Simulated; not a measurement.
# O2H2, PBE: a self-consistent calculation at fixed positions

Program: an electronic-structure code (development build), plane waves with its own PAW datasets. The system is an isolated atom, molecule or cluster in a periodic box.

## Input

Lengths are in Å, energies in eV and positions fractional. Keys for the starting density, mixing and convergence are left out.

```yaml
crystal:
  lattice:
    - [8.204069, 0.0, 0.0]
    - [0.0, 8.725244, 0.0]
    - [0.0, 0.0, 10.257869]
  atoms:
    - { symbol: O, position: [0.470811858, 0.442689364, 0.533370787] }
    - { symbol: O, position: [0.503825518, 0.557310636, 0.467078886] }
    - { symbol: H, position: [0.50355676, 0.46464934, 0.62345269] }
    - { symbol: H, position: [0.529188142, 0.518449854, 0.37654731] }
kpoints:
  mp_grid: { grid: [1, 1, 1], shift: [0.0, 0.0, 0.0] }
magnetization:
  spin_polarized: true
scf:
  occupations: { method: fermi_dirac }
hamiltonian:
  pseudopotentials: { kind: paw }
  xc: pbe
total_charge: 1
basis:
  ecutwfc: 420
```

## Result

- Free energy: -1154.9749 eV per cell, -288.7437 eV per atom (its zero depends on the PAW datasets)
- Energy extrapolated to zero smearing: -1154.9748 eV per cell
- Valence electrons: 13
- k-points at the start of the run: 1
- Spin: collinear
- Total spin moment of the cell: about -1.0 μB

Electrons near each atom are the smooth valence density's integral over a sphere (radii in Å: O 0.95, H 0.66). The spheres may overlap, only waves up to 11 Å⁻¹ are summed, and the values aren't ionic charges. The spin moments are the program's own, from other spheres that don't overlap.

| Atom | Electrons | Spin moment, μB |
|---|---|---|
| O 1 | 6.07 | -0.19 |
| O 2 | 6.04 | -0.20 |
| H 3 | 0.97 | 0.00 |
| H 4 | 0.90 | 0.00 |

Long-wave Fourier components of the smooth valence density, as its integral over the cell times exp(-iG·r), in electrons:

| h k l | d, Å | Re | Im |
|---|---|---|---|
| 0 0 1 | 10.258 | -12.1 | 0.02 |
| 0 1 0 | 8.725 | -11.7 | -0.06 |
| 1 0 0 | 8.204 | -12.3 | -0.78 |
| 0 1 1 | 6.646 | 11.8 | 0.04 |
| 0 1 -1 | 6.646 | 9.95 | 0.06 |
| 1 0 1 | 6.407 | 11.7 | 0.76 |
| 1 0 -1 | 6.407 | 11.2 | 0.76 |
| 1 1 0 | 5.977 | 10.7 | 0.72 |
| 1 -1 0 | 5.977 | 11.5 | 0.67 |
| 1 1 1 | 5.164 | -11.1 | -0.75 |
| 1 1 -1 | 5.164 | -8.76 | -0.64 |
| 1 -1 1 | 5.164 | -10.1 | -0.61 |
| 1 -1 -1 | 5.164 | -11.3 | -0.71 |
| 0 0 2 | 5.129 | 9.75 | -0.03 |

This state isn't known to be the ground state.
